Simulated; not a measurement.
# As2Rh2La2, PBE0: a self-consistent calculation at fixed positions

Program: an electronic-structure code (development build), plane waves with its own PAW datasets. The cell is strained, with displaced atoms. It was generated, and needn't be a real material.

## Input

Lengths are in Å, energies in eV and positions fractional. Keys for the starting density, mixing and convergence are left out.

```yaml
crystal:
  lattice:
    - [0.037811, 4.156227, 0.031331]
    - [4.082943, 0.037811, 0.000813]
    - [2.058925, 2.041084, -7.469178]
  atoms:
    - { symbol: As, position: [0.005969, 0.985639, 0.997386] }
    - { symbol: As, position: [0.774587, 0.23015, 0.497142] }
    - { symbol: Rh, position: [0.158872, 0.145887, 0.672672], spin: 1.0 }
    - { symbol: Rh, position: [0.947909, 0.399871, 0.166334], spin: 1.0 }
    - { symbol: La, position: [0.563059, 0.57363, 0.84003] }
    - { symbol: La, position: [0.320416, 0.816584, 0.347062] }
kpoints:
  mp_grid: { grid: [3, 3, 1], shift: [0, 0, 0] }
magnetization:
  spin_polarized: true
scf:
  occupations: { method: fermi_dirac }
hamiltonian:
  pseudopotentials: { kind: paw }
  xc: pbe0
basis:
  ecutwfc: 420
```

## Result

The hybrid ran on the mesh above. Its free energy and density were then corrected to a 5×5×3 mesh, by adding the change that a PBE run showed between the two meshes.

- Free energy: -35037.5379 eV per cell, -5839.5897 eV per atom (its zero depends on the PAW datasets)
- Valence electrons: 86
- k-points at the start of the run: 5
- Spin: collinear
- Total spin moment of the cell: about 0.4 μB

Electrons near each atom are the smooth valence density's integral over a sphere (radii in Å: As 1.40, Rh 1.40, La 1.40). The spheres may overlap, only waves up to 11 Å⁻¹ are summed, and the values aren't ionic charges. The spin moments are the program's own, from other spheres that don't overlap.

| Atom | Electrons | Spin moment, μB |
|---|---|---|
| As 1 | 14.49 | 0.02 |
| As 2 | 14.45 | 0.02 |
| Rh 3 | 16.56 | 0.07 |
| Rh 4 | 16.56 | 0.06 |
| La 5 | 8.19 | 0.03 |
| La 6 | 8.19 | 0.03 |

Long-wave Fourier components of the smooth valence density, as its integral over the cell times exp(-iG·r), in electrons:

| h k l | d, Å | Re | Im |
|---|---|---|---|
| 0 0 1 | 7.485 | 0.21 | 0.51 |
| 1 0 0 | 4.019 | 25.1 | 1.36 |
| 1 0 1 | 3.989 | 18.6 | -7.43 |
| 0 1 0 | 3.939 | 7.71 | -20.5 |
| 0 1 1 | 3.938 | 1.57 | 21.8 |
| 0 0 2 | 3.742 | 5.32 | -10.4 |
| 1 0 -1 | 3.217 | 3.20 | 4.35 |
| 1 0 2 | 3.170 | 2.72 | -5.19 |
| 0 1 -1 | 3.160 | -5.35 | 1.49 |
| 0 1 2 | 3.159 | -4.89 | -2.43 |
| 1 1 1 | 2.939 | -0.11 | 3.43 |
| 1 -1 0 | 2.886 | 0.74 | 4.05 |
| 1 1 0 | 2.746 | 14.2 | -22.3 |
| 1 1 2 | 2.726 | 11.7 | 23.7 |

This state isn't known to be the ground state.
